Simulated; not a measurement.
# Bi2Cd2Br2Se4, r2SCAN with spin-orbit coupling: a self-consistent calculation at fixed positions

Program: an electronic-structure code (development build), plane waves with its own PAW datasets. The cell is a known structure type with other elements put in, then strained and with its atoms displaced. It was generated, and needn't be a real material.

## Input

Lengths are in Å, energies in eV and positions fractional. Keys for the starting density, mixing and convergence are left out.

```yaml
crystal:
  lattice:
    - [-0.006558, 4.111644, 0.005278]
    - [6.653706, -2.066428, 0.00469]
    - [0.172612, -0.012899, -9.799429]
  atoms:
    - { symbol: Bi, position: [0.26174, 0.519944, 0.288605] }
    - { symbol: Bi, position: [0.762957, 0.506551, 0.676689] }
    - { symbol: Cd, position: [0.036429, 0.023862, 0.475574] }
    - { symbol: Cd, position: [0.03857, 0.012561, 0.014323] }
    - { symbol: Br, position: [0.636033, 0.287124, 0.056138] }
    - { symbol: Br, position: [0.326832, 0.726026, 0.951026] }
    - { symbol: Se, position: [0.829624, 0.813562, 0.256834] }
    - { symbol: Se, position: [0.129783, 0.147623, 0.738521] }
    - { symbol: Se, position: [0.404024, 0.705419, 0.544391] }
    - { symbol: Se, position: [0.624442, 0.271718, 0.43696] }
kpoints:
  mp_grid: { grid: [5, 3, 2], shift: [0.0, 0.5, 0.5] }
magnetization:
  noncollinear: true
  spin_orbit: true
scf:
  occupations: { method: fermi_dirac }
hamiltonian:
  pseudopotentials: { kind: paw_fr }
  xc: r2scan
basis:
  ecutwfc: 500
```

## Result

- Free energy: -68757.9405 eV per cell, -6875.7940 eV per atom (its zero depends on the PAW datasets)
- Energy extrapolated to zero smearing: -68757.9356 eV per cell
- Valence electrons: 148
- k-points at the start of the run: 15
- Spin: spinor wavefunctions, with every site's spin moment under 0.01 μB

Electrons near each atom are the smooth valence density's integral over a sphere (radii in Å: Bi 1.40, Cd 1.40, Br 1.40, Se 1.40). The spheres may overlap, only waves up to 11 Å⁻¹ are summed, and the values aren't ionic charges.

| Atom | Electrons |
|---|---|
| Bi 1 | 12.70 |
| Bi 2 | 12.68 |
| Cd 3 | 18.75 |
| Cd 4 | 18.58 |
| Br 5 | 6.10 |
| Br 6 | 6.09 |
| Se 7 | 15.11 |
| Se 8 | 14.92 |
| Se 9 | 15.09 |
| Se 10 | 15.11 |

Long-wave Fourier components of the smooth valence density, as its integral over the cell times exp(-iG·r), in electrons:

| h k l | d, Å | Re | Im |
|---|---|---|---|
| 0 0 1 | 9.800 | -27.7 | -7.57 |
| 0 1 0 | 6.649 | 16.9 | -0.65 |
| 0 1 1 | 5.545 | 23.4 | 0.47 |
| 0 1 -1 | 5.461 | -1.19 | 1.48 |
| 0 0 2 | 4.900 | 17.8 | -0.28 |
| 0 1 2 | 3.976 | 34.8 | 0.91 |
| 1 -1 0 | 3.932 | 37.4 | -2.68 |
| 1 0 0 | 3.925 | 20.9 | -4.19 |
| 0 1 -2 | 3.914 | 18.6 | -9.81 |
| 1 -1 -1 | 3.658 | -1.59 | -0.35 |
| 1 0 1 | 3.646 | 21.1 | -2.56 |
| 1 0 -1 | 3.640 | 3.91 | -4.94 |
| 1 -1 1 | 3.640 | 9.88 | -4.26 |
| 0 2 0 | 3.325 | 6.13 | -14.7 |

This state isn't known to be the ground state.
